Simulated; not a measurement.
# Ga2Sr2, PBE: a self-consistent calculation at fixed positions

Program: an electronic-structure code (development build), plane waves with its own PAW datasets. The cell is a known structure type with other elements put in, then strained and with its atoms displaced. It was generated, and needn't be a real material.

## Input

Lengths are in Å, energies in eV and positions fractional. Keys for the starting density, mixing and convergence are left out.

```yaml
crystal:
  lattice:
    - [0.070553, 3.698457, 3.74105]
    - [3.788043, 0.018947, 3.792656]
    - [3.731347, 3.693366, 0.075643]
  atoms:
    - { symbol: Ga, position: [0.037029, 0.005397, 0.001076] }
    - { symbol: Ga, position: [0.275507, 0.233699, 0.214814] }
    - { symbol: Sr, position: [0.541581, 0.50581, 0.433015] }
    - { symbol: Sr, position: [0.80313, 0.734257, 0.73071] }
kpoints:
  mp_grid: { grid: [4, 4, 4], shift: [0.0, 0.0, 0.0] }
magnetization:
  spin_polarized: false
scf:
  occupations: { method: fermi_dirac }
  lower_state_search: "off"
hamiltonian:
  pseudopotentials: { kind: paw }
  xc: pbe
basis:
  ecutwfc: 420
```

## Result

- Free energy: -14654.2882 eV per cell, -3663.5721 eV per atom (its zero depends on the PAW datasets)
- Energy extrapolated to zero smearing: -14654.2400 eV per cell
- Valence electrons: 46
- k-points at the start of the run: 36
- Spin: not polarised

Electrons near each atom are the smooth valence density's integral over a sphere (radii in Å: Ga 1.40, Sr 1.40). The spheres may overlap, only waves up to 11 Å⁻¹ are summed, and the values aren't ionic charges.

| Atom | Electrons |
|---|---|
| Ga 1 | 11.85 |
| Ga 2 | 11.84 |
| Sr 3 | 8.16 |
| Sr 4 | 8.18 |

Long-wave Fourier components of the smooth valence density, as its integral over the cell times exp(-iG·r), in electrons:

| h k l | d, Å | Re | Im |
|---|---|---|---|
| 1 1 1 | 4.350 | 1.42 | 0.44 |
| 0 1 0 | 4.321 | 4.73 | -4.37 |
| 1 0 0 | 4.243 | 4.62 | -5.32 |
| 0 0 1 | 4.235 | 6.43 | -6.78 |
| 1 1 0 | 3.727 | -0.43 | -2.44 |
| 0 1 1 | 3.723 | 0.23 | -2.72 |
| 1 0 1 | 3.686 | -0.21 | -0.89 |
| 1 2 1 | 2.680 | 24.2 | -0.05 |
| 2 1 1 | 2.629 | 23.0 | -6.25 |
| 1 1 2 | 2.624 | 22.9 | 2.84 |
| 1 -1 0 | 2.615 | 23.4 | -6.25 |
| 0 1 -1 | 2.613 | 23.8 | -2.97 |
| 1 0 -1 | 2.590 | 22.0 | -8.93 |
| 2 2 1 | 2.271 | 5.31 | -7.99 |

This state isn't known to be the ground state.
